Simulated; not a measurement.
# CoPt2Cr, r2SCAN: a self-consistent calculation at fixed positions

Program: an electronic-structure code (development build), plane waves with its own PAW datasets. The cell is strained, with displaced atoms. It was generated, and needn't be a real material.

## Input

Lengths are in Å, energies in eV and positions fractional. Keys for the starting density, mixing and convergence are left out.

```yaml
crystal:
  lattice:
    - [3.813167, 0.097477, -0.103728]
    - [0.097477, 3.877271, -0.08164]
    - [-0.101746, -0.080079, 3.58534]
  atoms:
    - { symbol: Co, position: [0.431772, 0.538969, 0.970695] }
    - { symbol: Pt, position: [0.988322, 0.504811, 0.576344] }
    - { symbol: Pt, position: [0.489586, 0.974807, 0.470921] }
    - { symbol: Cr, position: [0.985571, 0.991646, 0.931035] }
kpoints:
  mp_grid: { grid: [5, 5, 5], shift: [0.5, 0.5, 0.5] }
magnetization:
  spin_polarized: false
scf:
  occupations: { method: fermi_dirac }
  lower_state_search: "off"
hamiltonian:
  pseudopotentials: { kind: paw }
  xc: r2scan
basis:
  ecutwfc: 500
```

## Result

- Free energy: -33585.5858 eV per cell, -8396.3964 eV per atom (its zero depends on the PAW datasets)
- Energy extrapolated to zero smearing: -33585.4770 eV per cell
- Valence electrons: 67
- k-points at the start of the run: 63
- Spin: not polarised

Electrons near each atom are the smooth valence density's integral over a sphere (radii in Å: Co 1.39, Pt 1.40, Cr 1.40). The spheres may overlap, only waves up to 11 Å⁻¹ are summed, and the values aren't ionic charges.

| Atom | Electrons |
|---|---|
| Co 1 | 17.36 |
| Pt 2 | 17.57 |
| Pt 3 | 17.34 |
| Cr 4 | 14.01 |

Long-wave Fourier components of the smooth valence density, as its integral over the cell times exp(-iG·r), in electrons:

| h k l | d, Å | Re | Im |
|---|---|---|---|
| 0 1 0 | 3.871 | -3.00 | 6.47 |
| 1 0 0 | 3.805 | -2.08 | -4.76 |
| 0 0 1 | 3.579 | -0.47 | 10.4 |
| 1 1 0 | 2.783 | 0.81 | 0.83 |
| 0 1 -1 | 2.684 | -3.77 | 6.20 |
| 1 0 -1 | 2.680 | -1.96 | -12.1 |
| 1 -1 0 | 2.650 | -1.30 | 7.59 |
| 0 1 1 | 2.575 | -4.85 | -2.97 |
| 1 0 1 | 2.540 | -1.75 | 3.38 |
| 1 1 -1 | 2.274 | 32.3 | 2.05 |
| 1 -1 -1 | 2.139 | 28.1 | 4.02 |
| 1 1 1 | 2.127 | 28.1 | 7.23 |
| 1 -1 1 | 2.120 | 26.2 | 8.81 |
| 0 2 0 | 1.935 | 26.1 | -2.23 |

This state isn't known to be the ground state.
